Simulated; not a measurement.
# ZrSn2Au2, PBE: a self-consistent calculation at fixed positions

Program: an electronic-structure code (development build), plane waves with its own PAW datasets. The cell is a crystal's, with a point defect. It was generated, and needn't be a real material.

## Input

Lengths are in Å, energies in eV and positions fractional. Keys for the starting density, mixing and convergence are left out.

```yaml
crystal:
  lattice:
    - [-3.036598, -0.078968, 3.24877]
    - [3.145002, 0.040645, 3.357175]
    - [0.119613, 6.280645, -0.038322]
  atoms:
    - { symbol: Zr, position: [0.999601, 0.999757, 0.00512] }
    - { symbol: Sn, position: [0.998439, 0.5041, 0.250375] }
    - { symbol: Sn, position: [0.500294, 0.009331, 0.746825] }
    - { symbol: Au, position: [0.989532, 0.987314, 0.498784] }
    - { symbol: Au, position: [0.500128, 0.503522, 0.999231] }
kpoints:
  mp_grid: { grid: [4, 4, 3], shift: [0.0, 0.0, 0.5] }
magnetization:
  spin_polarized: false
scf:
  occupations: { method: fermi_dirac }
  lower_state_search: "off"
hamiltonian:
  pseudopotentials: { kind: paw }
  xc: pbe
basis:
  ecutwfc: 420
```

## Result

- Free energy: -42531.1684 eV per cell, -8506.2337 eV per atom (its zero depends on the PAW datasets)
- Energy extrapolated to zero smearing: -42531.1284 eV per cell
- Valence electrons: 78
- k-points at the start of the run: 26
- Spin: not polarised

Electrons near each atom are the smooth valence density's integral over a sphere (radii in Å: Zr 1.40, Sn 1.40, Au 1.40). The spheres may overlap, only waves up to 11 Å⁻¹ are summed, and the values aren't ionic charges.

| Atom | Electrons |
|---|---|
| Zr 1 | 10.10 |
| Sn 2 | 12.45 |
| Sn 3 | 12.46 |
| Au 4 | 17.88 |
| Au 5 | 17.92 |

Long-wave Fourier components of the smooth valence density, as its integral over the cell times exp(-iG·r), in electrons:

| h k l | d, Å | Re | Im |
|---|---|---|---|
| 0 0 1 | 6.277 | 9.64 | -0.36 |
| 0 1 0 | 4.589 | 8.52 | 1.23 |
| 1 0 0 | 4.435 | 8.36 | 1.16 |
| 0 1 1 | 3.740 | -19.5 | 18.0 |
| 1 0 -1 | 3.686 | -19.9 | 18.5 |
| 0 1 -1 | 3.670 | -20.9 | -19.3 |
| 1 0 1 | 3.561 | -19.4 | -19.7 |
| 1 1 0 | 3.301 | 14.1 | 2.25 |
| 0 0 2 | 3.138 | 13.5 | -0.39 |
| 1 -1 0 | 3.088 | 13.3 | -0.68 |
| 1 1 -1 | 2.938 | 6.34 | -1.68 |
| 1 1 1 | 2.906 | 5.59 | -2.08 |
| 1 -1 -1 | 2.814 | 5.40 | 0.61 |
| 1 -1 1 | 2.729 | 5.49 | 0.19 |

This state isn't known to be the ground state.
